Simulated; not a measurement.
# B4O8, LDA: a self-consistent calculation at fixed positions

Program: an electronic-structure code (development build), plane waves with its own PAW datasets. The cell is a known structure type with other elements put in, at an estimated volume. It was generated, and needn't be a real material.

## Input

Lengths are in Å, energies in eV and positions fractional. Keys for the starting density, mixing and convergence are left out.

```yaml
crystal:
  lattice:
    - [0.0, 4.544909, 0.0]
    - [3.95254, -2.272454, 0.0]
    - [0.0, 0.0, -7.414698]
  atoms:
    - { symbol: B, position: [0.7131, 0.3344, 0.8123] }
    - { symbol: B, position: [0.2869, 0.6656, 0.3123] }
    - { symbol: B, position: [0.6213, 0.3344, 0.1877] }
    - { symbol: B, position: [0.3787, 0.6656, 0.6877] }
    - { symbol: O, position: [0.3315, 0.663, 0.5] }
    - { symbol: O, position: [0.6685, 0.337, 0.0] }
    - { symbol: O, position: [0.5587, 0.0, 0.75] }
    - { symbol: O, position: [0.4413, 0.0, 0.25] }
    - { symbol: O, position: [0.5661, 0.5044, 0.7271] }
    - { symbol: O, position: [0.4339, 0.4956, 0.2271] }
    - { symbol: O, position: [0.9383, 0.5044, 0.2729] }
    - { symbol: O, position: [0.0617, 0.4956, 0.7729] }
kpoints:
  mp_grid: { grid: [5, 5, 3], shift: [0.0, 0.5, 0.0] }
magnetization:
  spin_polarized: false
scf:
  occupations: { method: fermi_dirac, width: 0.059 }
  lower_state_search: "off"
hamiltonian:
  pseudopotentials: { kind: paw }
  xc: lda
basis:
  ecutwfc: 420
```

## Result

- Free energy: -5039.7769 eV per cell, -419.9814 eV per atom (its zero depends on the PAW datasets)
- Energy extrapolated to zero smearing: -5039.7228 eV per cell
- Valence electrons: 60
- k-points at the start of the run: 18
- Spin: not polarised

Electrons near each atom are the smooth valence density's integral over a sphere (radii in Å: B 1.15, O 0.95). The spheres may overlap, only waves up to 11 Å⁻¹ are summed, and the values aren't ionic charges.

| Atom | Electrons |
|---|---|
| B 1 | 5.91 |
| B 2 | 5.91 |
| B 3 | 5.91 |
| B 4 | 5.91 |
| O 5 | 5.87 |
| O 6 | 5.87 |
| O 7 | 5.88 |
| O 8 | 5.88 |
| O 9 | 5.88 |
| O 10 | 5.88 |
| O 11 | 5.88 |
| O 12 | 5.88 |

Long-wave Fourier components of the smooth valence density, as its integral over the cell times exp(-iG·r), in electrons:

| h k l | d, Å | Re | Im |
|---|---|---|---|
| 0 1 0 | 3.953 | -18.7 | 0.00 |
| 1 -1 0 | 3.940 | -17.3 | 0.00 |
| 1 0 0 | 3.940 | -17.3 | 0.00 |
| 0 0 2 | 3.707 | -23.2 | 0.00 |
| 0 1 1 | 3.488 | 0.00 | -10.1 |
| 0 1 -1 | 3.488 | 0.00 | -10.1 |
| 1 -1 1 | 3.479 | -4.43 | -9.05 |
| 1 -1 -1 | 3.479 | 4.43 | -9.05 |
| 1 0 1 | 3.479 | -4.43 | 9.05 |
| 1 0 -1 | 3.479 | 4.43 | 9.05 |
| 0 1 2 | 2.704 | 4.64 | 0.00 |
| 0 1 -2 | 2.704 | 4.64 | 0.00 |
| 1 0 2 | 2.700 | 4.84 | 4.95 |
| 1 0 -2 | 2.700 | 4.84 | -4.95 |

This state isn't known to be the ground state.
